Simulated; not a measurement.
# Te2Cl2Lu7, PBE: a self-consistent calculation at fixed positions

Program: an electronic-structure code (development build), plane waves with its own PAW datasets. The cell is a known structure type with other elements put in, then strained and with its atoms displaced. It was generated, and needn't be a real material.

## Input

Lengths are in Å, energies in eV and positions fractional. Keys for the starting density, mixing and convergence are left out.

```yaml
crystal:
  lattice:
    - [-2.016931, 7.914549, 4.943084]
    - [4.024725, -0.002498, 0.000299]
    - [2.007059, 7.863538, -4.86503]
  atoms:
    - { symbol: Te, position: [0.344715, 0.348047, 0.657236] }
    - { symbol: Cl, position: [0.310923, 0.087673, 0.153888] }
    - { symbol: Cl, position: [0.867096, 0.132383, 0.682181] }
    - { symbol: Te, position: [0.767523, 0.322095, 0.277206] }
    - { symbol: Lu, position: [0.113055, 0.728401, 0.637471] }
    - { symbol: Lu, position: [0.406961, 0.769611, 0.884357] }
    - { symbol: Lu, position: [0.028663, 0.976047, 0.011336] }
    - { symbol: Lu, position: [0.705637, 0.614164, 0.567974] }
    - { symbol: Lu, position: [0.487042, 0.582287, 0.296694] }
    - { symbol: Lu, position: [0.663786, 0.35701, 0.95249] }
    - { symbol: Lu, position: [0.039365, 0.319295, 0.333798] }
kpoints:
  mp_grid: { grid: [2, 5, 2], shift: [0.5, 0.0, 0.5] }
magnetization:
  spin_polarized: false
scf:
  occupations: { method: fermi_dirac }
  lower_state_search: "off"
hamiltonian:
  pseudopotentials: { kind: paw }
  xc: pbe
basis:
  ecutwfc: 420
```

## Result

- Free energy: -119251.8235 eV per cell, -10841.0749 eV per atom (its zero depends on the PAW datasets)
- Energy extrapolated to zero smearing: -119251.6451 eV per cell
- Valence electrons: 221
- k-points at the start of the run: 10
- Spin: not polarised

Electrons near each atom are the smooth valence density's integral over a sphere (radii in Å: Te 1.40, Cl 1.28, Lu 1.40). The spheres may overlap, only waves up to 11 Å⁻¹ are summed, and the values aren't ionic charges.

| Atom | Electrons |
|---|---|
| Te 1 | 14.26 |
| Cl 2 | 6.19 |
| Cl 3 | 6.24 |
| Te 4 | 14.22 |
| Lu 5 | 22.77 |
| Lu 6 | 22.78 |
| Lu 7 | 22.70 |
| Lu 8 | 22.82 |
| Lu 9 | 22.75 |
| Lu 10 | 22.75 |
| Lu 11 | 22.80 |

Long-wave Fourier components of the smooth valence density, as its integral over the cell times exp(-iG·r), in electrons:

| h k l | d, Å | Re | Im |
|---|---|---|---|
| 1 0 0 | 8.367 | -2.66 | 3.85 |
| 0 0 1 | 8.293 | -1.42 | 3.98 |
| 1 0 1 | 7.889 | 1.00 | -10.1 |
| 1 0 -1 | 4.904 | -23.0 | 4.51 |
| 2 0 1 | 4.654 | 16.3 | -18.8 |
| 1 0 2 | 4.616 | 2.98 | -4.75 |
| 2 0 0 | 4.184 | 20.9 | -21.6 |
| 0 0 2 | 4.146 | 1.65 | 7.12 |
| 2 0 2 | 3.944 | -25.4 | 7.32 |
| 1 -1 0 | 3.901 | 14.1 | -6.77 |
| 0 1 1 | 3.899 | 3.44 | 2.47 |
| 0 1 0 | 3.724 | -37.0 | 6.13 |
| 1 -1 -1 | 3.723 | -33.7 | -1.67 |
| 2 -1 0 | 3.373 | 14.9 | -2.04 |

This state isn't known to be the ground state.
